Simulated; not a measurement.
# PdS2, PBE: a self-consistent calculation at fixed positions

Program: an electronic-structure code (development build), plane waves with its own PAW datasets. The cell is a known structure type with other elements put in, at an estimated volume. It was generated, and needn't be a real material.

## Input

Lengths are in Å, energies in eV and positions fractional. Keys for the starting density, mixing and convergence are left out.

```yaml
crystal:
  lattice:
    - [3.57432, 0.0, 0.0]
    - [-1.78716, 3.095453, 0.0]
    - [0.0, 0.0, 4.858541]
  atoms:
    - { symbol: Pd, position: [0.0, 0.0, 0.0] }
    - { symbol: S, position: [0.33333, 0.66667, 0.25] }
    - { symbol: S, position: [0.66667, 0.33333, 0.75] }
kpoints:
  mp_grid: { grid: [6, 6, 4], shift: [0.0, 0.0, 0.0] }
magnetization:
  spin_polarized: false
scf:
  occupations: { method: fermi_dirac, width: 0.0207 }
  lower_state_search: "off"
hamiltonian:
  pseudopotentials: { kind: paw }
  xc: pbe
basis:
  ecutwfc: 420
```

## Result

- Free energy: -8777.4749 eV per cell, -2925.8250 eV per atom (its zero depends on the PAW datasets)
- Energy extrapolated to zero smearing: -8777.4736 eV per cell
- Valence electrons: 30
- k-points at the start of the run: 24
- Spin: not polarised

Electrons near each atom are the smooth valence density's integral over a sphere (radii in Å: Pd 1.40, S 1.32). The spheres may overlap, only waves up to 11 Å⁻¹ are summed, and the values aren't ionic charges.

| Atom | Electrons |
|---|---|
| Pd 1 | 17.57 |
| S 2 | 5.29 |
| S 3 | 5.29 |

Long-wave Fourier components of the smooth valence density, as the integral over the cell of the density times exp(-iG·r), in electrons:

| h k l | d, Å | Re | Im |
|---|---|---|---|
| 0 0 1 | 4.859 | 14.9 | 0.00 |
| 0 1 0 | 3.095 | 9.15 | 0.00 |
| 1 0 0 | 3.095 | 9.15 | 0.00 |
| 1 -1 0 | 3.095 | 9.15 | 0.00 |
| 0 1 1 | 2.611 | 13.6 | 0.00 |
| 0 1 -1 | 2.611 | 6.85 | 0.00 |
| 1 0 1 | 2.611 | 6.85 | 0.00 |
| 1 0 -1 | 2.611 | 13.6 | 0.00 |
| 1 -1 1 | 2.611 | 13.6 | 0.00 |
| 1 -1 -1 | 2.611 | 6.85 | 0.00 |
| 0 0 2 | 2.429 | 6.28 | 0.00 |
| 0 1 2 | 1.911 | 7.45 | 0.00 |
| 0 1 -2 | 1.911 | 7.47 | 0.00 |
| 1 0 2 | 1.911 | 7.47 | 0.00 |

This state isn't known to be the ground state.
